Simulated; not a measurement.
# NdSe, PBE: a self-consistent calculation at fixed positions

Program: an electronic-structure code (development build), plane waves with its own PAW datasets. The cell is a known structure type with other elements put in, at an estimated volume. It was generated, and needn't be a real material.

## Input

Lengths are in Å, energies in eV and positions fractional. Keys for the starting density, mixing and convergence are left out.

```yaml
crystal:
  lattice:
    - [0.0, 3.05730055, 3.05730055]
    - [3.05730055, 0.0, 3.05730055]
    - [3.05730055, 3.05730055, 0.0]
  atoms:
    - { symbol: Nd, position: [0.0, 0.0, 0.0], spin: 1.11 }
    - { symbol: Se, position: [0.5, 0.5, 0.5], spin: 0.6 }
kpoints:
  mp_grid: { grid: [5, 5, 5], shift: [0.0, 0.0, 0.0] }
magnetization:
  spin_polarized: true
scf:
  occupations: { method: gaussian, width: 0.0153 }
hamiltonian:
  pseudopotentials: { kind: paw }
  xc: pbe
basis:
  ecutwfc: 420
```

## Result

- Free energy: -12804.0361 eV per cell, -6402.0180 eV per atom (its zero depends on the PAW datasets)
- Valence electrons: 30
- Spin: collinear
- Total spin moment of the cell: about 3.9 μB

Electrons near each atom are the smooth valence density's integral over a sphere (radii in Å: Nd 1.40, Se 1.40). The spheres may overlap, only waves up to 11 Å⁻¹ are summed, and the values aren't ionic charges. The spin moments are the program's own, from other spheres that don't overlap.

| Atom | Electrons | Spin moment, μB |
|---|---|---|
| Nd 1 | 11.57 | 3.57 |
| Se 2 | 15.10 | -0.04 |

Long-wave Fourier components of the smooth valence density, as its integral over the cell times exp(-iG·r), in electrons:

| h k l | d, Å | Re | Im |
|---|---|---|---|
| 0 1 0 | 3.530 | -4.12 | 0.00 |
| 1 0 0 | 3.530 | -4.11 | 0.00 |
| 0 0 1 | 3.530 | -4.11 | 0.00 |
| 1 1 1 | 3.530 | -4.11 | 0.00 |
| 0 1 1 | 3.057 | 17.9 | 0.00 |
| 1 0 1 | 3.057 | 17.9 | 0.00 |
| 1 1 0 | 3.057 | 17.9 | 0.00 |
| 0 1 -1 | 2.162 | 12.3 | 0.00 |
| 1 0 -1 | 2.162 | 12.3 | 0.00 |
| 1 1 2 | 2.162 | 12.3 | 0.00 |
| 1 2 1 | 2.162 | 12.3 | 0.00 |
| 1 -1 0 | 2.162 | 12.3 | 0.00 |
| 2 1 1 | 2.162 | 12.3 | 0.00 |
| 0 1 2 | 1.844 | -4.45 | 0.00 |

This state isn't known to be the ground state. An open f shell has many self-consistent states, and a run often ends in a higher one.
